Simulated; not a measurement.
# Lu2Cl2F4H4, PBE: a self-consistent calculation at fixed positions

Program: an electronic-structure code (development build), plane waves with its own PAW datasets. The cell is a slab in vacuum. It was generated, and needn't be a real material.

## Input

Lengths are in Å, energies in eV and positions fractional. Keys for the starting density, mixing and convergence are left out.

```yaml
crystal:
  lattice:
    - [6.646656, 0.0, 0.0]
    - [-1.646596, 6.147659, 0.0]
    - [0.0, 0.0, 16.10014658]
  atoms:
    - { symbol: Lu, position: [0.140334, 0.316254, 0.55227229] }
    - { symbol: Lu, position: [0.898151, 0.736969, 0.43627065] }
    - { symbol: Cl, position: [0.425778, 0.227555, 0.43677356] }
    - { symbol: Cl, position: [0.590325, 0.796308, 0.56440895] }
    - { symbol: F, position: [0.925736, 0.141213, 0.44388119] }
    - { symbol: F, position: [0.113126, 0.903141, 0.55558582] }
    - { symbol: H, position: [0.758861, 0.12685, 0.43955312] }
    - { symbol: H, position: [0.259181, 0.918955, 0.55371304] }
    - { symbol: F, position: [0.136087, 0.577131, 0.43559106] }
    - { symbol: F, position: [0.872713, 0.505929, 0.55841683] }
    - { symbol: H, position: [0.298901, 0.660537, 0.43592309] }
    - { symbol: H, position: [0.728915, 0.388512, 0.558411] }
kpoints:
  mp_grid: { grid: [3, 3, 1], shift: [0.5, 0.0, 0.0] }
magnetization:
  spin_polarized: false
scf:
  occupations: { method: fermi_dirac }
hamiltonian:
  pseudopotentials: { kind: paw }
  xc: pbe
basis:
  ecutwfc: 420
```

## Result

- Free energy: -34919.6163 eV per cell, -2909.9680 eV per atom (its zero depends on the PAW datasets)
- Energy extrapolated to zero smearing: -34919.5259 eV per cell
- Valence electrons: 96
- k-points at the start of the run: 5
- Spin: not polarised

Electrons near each atom are the smooth valence density's integral over a sphere (radii in Å: Lu 1.40, Cl 1.28, F 0.96, H 0.66). The spheres may overlap, only waves up to 11 Å⁻¹ are summed, and the values aren't ionic charges.

| Atom | Electrons |
|---|---|
| Lu 1 | 22.60 |
| Lu 2 | 22.68 |
| Cl 3 | 6.15 |
| Cl 4 | 6.14 |
| F 5 | 6.75 |
| F 6 | 6.83 |
| H 7 | 0.70 |
| H 8 | 1.05 |
| F 9 | 6.80 |
| F 10 | 6.77 |
| H 11 | 0.73 |
| H 12 | 0.78 |

Long-wave Fourier components of the smooth valence density, as its integral over the cell times exp(-iG·r), in electrons:

| h k l | d, Å | Re | Im |
|---|---|---|---|
| 0 0 1 | 16.100 | -87.7 | -1.93 |
| 0 0 2 | 8.050 | 65.7 | 2.92 |
| 1 0 0 | 6.420 | 40.8 | -4.82 |
| 0 1 0 | 6.148 | -10.8 | 3.58 |
| 1 0 1 | 5.964 | -30.7 | 2.21 |
| 1 0 -1 | 5.964 | -44.9 | 7.41 |
| 0 1 1 | 5.743 | 18.6 | -4.18 |
| 0 1 -1 | 5.743 | 1.32 | -1.24 |
| 0 0 3 | 5.367 | -36.4 | -2.51 |
| 1 -1 0 | 5.157 | 15.3 | -1.37 |
| 1 0 2 | 5.019 | 16.6 | -0.36 |
| 1 0 -2 | 5.019 | 42.5 | -9.07 |
| 1 -1 1 | 4.911 | -23.5 | 0.47 |
| 1 -1 -1 | 4.911 | -4.55 | 1.31 |

This state isn't known to be the ground state.
